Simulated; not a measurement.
# Ge4LiFe6, r2SCAN: a self-consistent calculation at fixed positions

Program: an electronic-structure code (development build), plane waves with its own PAW datasets. The cell is strained, with displaced atoms. It was generated, and needn't be a real material.

## Input

Lengths are in Å, energies in eV and positions fractional. Keys for the starting density, mixing and convergence are left out.

```yaml
crystal:
  lattice:
    - [4.941514, -0.000158, 0.000931]
    - [-2.470894, 4.274686, -0.005448]
    - [0.001301, -2.857208, 6.435241]
  atoms:
    - { symbol: Ge, position: [0.336513, 0.656474, 0.9962] }
    - { symbol: Ge, position: [0.654911, 0.324645, 0.006897] }
    - { symbol: Li, position: [0.994371, 0.009637, 0.993774] }
    - { symbol: Fe, position: [0.598958, 0.708398, 0.301172] }
    - { symbol: Fe, position: [0.600947, 0.220869, 0.308868] }
    - { symbol: Fe, position: [0.099176, 0.718704, 0.314756] }
    - { symbol: Fe, position: [0.397897, 0.290063, 0.693275] }
    - { symbol: Fe, position: [0.896599, 0.311175, 0.686743] }
    - { symbol: Fe, position: [0.395587, 0.79904, 0.684187] }
    - { symbol: Ge, position: [0.118008, 0.270196, 0.374048] }
    - { symbol: Ge, position: [0.864595, 0.757463, 0.632991] }
kpoints:
  mp_grid: { grid: [4, 5, 3], shift: [0.0, 0.0, 0.0] }
magnetization:
  spin_polarized: false
scf:
  occupations: { method: gaussian, width: 0.2984 }
  lower_state_search: "off"
hamiltonian:
  pseudopotentials: { kind: paw }
  xc: r2scan
basis:
  ecutwfc: 500
```

## Result

- Free energy: -44328.3838 eV per cell, -4029.8531 eV per atom (its zero depends on the PAW datasets)
- Energy extrapolated to zero smearing: -44327.9119 eV per cell
- Valence electrons: 155
- k-points at the start of the run: 31
- Spin: not polarised

Electrons near each atom are the smooth valence density's integral over a sphere (radii in Å: Ge 1.40, Li 1.40, Fe 1.40). The spheres may overlap, only waves up to 11 Å⁻¹ are summed, and the values aren't ionic charges.

| Atom | Electrons |
|---|---|
| Ge 1 | 13.31 |
| Ge 2 | 13.36 |
| Li 3 | 2.94 |
| Fe 4 | 16.21 |
| Fe 5 | 16.22 |
| Fe 6 | 16.17 |
| Fe 7 | 16.19 |
| Fe 8 | 16.17 |
| Fe 9 | 16.20 |
| Ge 10 | 13.48 |
| Ge 11 | 13.48 |

Long-wave Fourier components of the smooth valence density, as the integral over the cell of the density times exp(-iG·r), in electrons:

| h k l | d, Å | Re | Im |
|---|---|---|---|
| 0 0 1 | 6.432 | -22.2 | -0.12 |
| 1 0 0 | 4.176 | -15.6 | 0.47 |
| 1 -1 0 | 4.176 | -13.9 | -0.97 |
| 0 1 -1 | 4.176 | -12.7 | -1.77 |
| 1 -1 1 | 3.913 | -12.1 | -0.26 |
| 1 0 -1 | 3.912 | -17.5 | -0.17 |
| 0 1 0 | 3.905 | -17.6 | -0.44 |
| 0 0 2 | 3.216 | -31.4 | -1.43 |
| 0 1 -2 | 3.203 | -7.01 | -0.31 |
| 1 0 1 | 3.199 | -8.78 | 0.36 |
| 1 -1 -1 | 3.199 | -5.32 | 0.65 |
| 1 -1 2 | 2.868 | -0.56 | 3.28 |
| 1 0 -2 | 2.867 | -1.13 | -3.82 |
| 0 1 1 | 2.861 | 0.94 | 0.12 |

This state isn't known to be the ground state. Spin polarisation was switched off, and a magnetic state may lie much lower.
